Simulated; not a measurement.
# Cr2Sb4, r2SCAN with spin-orbit coupling: a self-consistent calculation at fixed positions

Program: an electronic-structure code (development build), plane waves with its own PAW datasets. The cell is strained, with displaced atoms. It was generated, and needn't be a real material.

## Input

Lengths are in Å, energies in eV and positions fractional. Keys for the starting density, mixing and convergence are left out.

```yaml
crystal:
  lattice:
    - [6.173143, -0.058365, -0.004896]
    - [-0.06656, 7.015754, 0.029941]
    - [-0.002657, 0.01425, 3.328732]
  atoms:
    - { symbol: Cr, position: [0.008761, 0.982776, 0.01176] }
    - { symbol: Cr, position: [0.510535, 0.501416, 0.460036] }
    - { symbol: Sb, position: [0.204292, 0.297674, 0.03345] }
    - { symbol: Sb, position: [0.781637, 0.603023, 0.98325] }
    - { symbol: Sb, position: [0.719201, 0.162584, 0.57541] }
    - { symbol: Sb, position: [0.25701, 0.866949, 0.438068] }
kpoints:
  mp_grid: { grid: [3, 3, 5], shift: [0.0, 0.0, 0.5] }
magnetization:
  noncollinear: true
  spin_orbit: true
scf:
  occupations: { method: fermi_dirac }
hamiltonian:
  pseudopotentials: { kind: paw_fr }
  xc: r2scan
basis:
  ecutwfc: 500
```

## Result

- Free energy: -32712.8052 eV per cell, -5452.1342 eV per atom (its zero depends on the PAW datasets)
- Energy extrapolated to zero smearing: -32712.7093 eV per cell
- Valence electrons: 88
- k-points at the start of the run: 23
- Spin: spinor wavefunctions, with every site's spin moment under 0.01 μB

Electrons near each atom are the smooth valence density's integral over a sphere (radii in Å: Cr 1.40, Sb 1.40). The spheres may overlap, only waves up to 11 Å⁻¹ are summed, and the values aren't ionic charges.

| Atom | Electrons |
|---|---|
| Cr 1 | 13.72 |
| Cr 2 | 13.38 |
| Sb 3 | 13.10 |
| Sb 4 | 13.23 |
| Sb 5 | 13.06 |
| Sb 6 | 13.29 |

Long-wave Fourier components of the smooth valence density, as the integral over the cell of the density times exp(-iG·r), in electrons:

| h k l | d, Å | Re | Im |
|---|---|---|---|
| 0 1 0 | 7.015 | 1.26 | -4.62 |
| 1 0 0 | 6.172 | 3.18 | 0.18 |
| 1 -1 0 | 4.678 | 18.1 | -10.1 |
| 1 1 0 | 4.591 | 19.7 | -8.19 |
| 0 2 0 | 3.507 | 9.38 | -0.90 |
| 0 0 1 | 3.329 | 1.86 | -3.52 |
| 2 0 0 | 3.086 | -14.4 | -6.62 |
| 1 -2 0 | 3.075 | -31.4 | 3.62 |
| 1 2 0 | 3.025 | 29.2 | 9.41 |
| 0 1 1 | 3.017 | 2.93 | -0.09 |
| 0 1 -1 | 2.997 | -4.46 | -2.70 |
| 1 0 -1 | 2.932 | 33.8 | -1.09 |
| 1 0 1 | 2.928 | 14.4 | 0.19 |
| 2 -1 0 | 2.845 | 8.07 | -5.78 |

A later search on this cell and these settings reached a lower state, so the state above isn't the ground state.
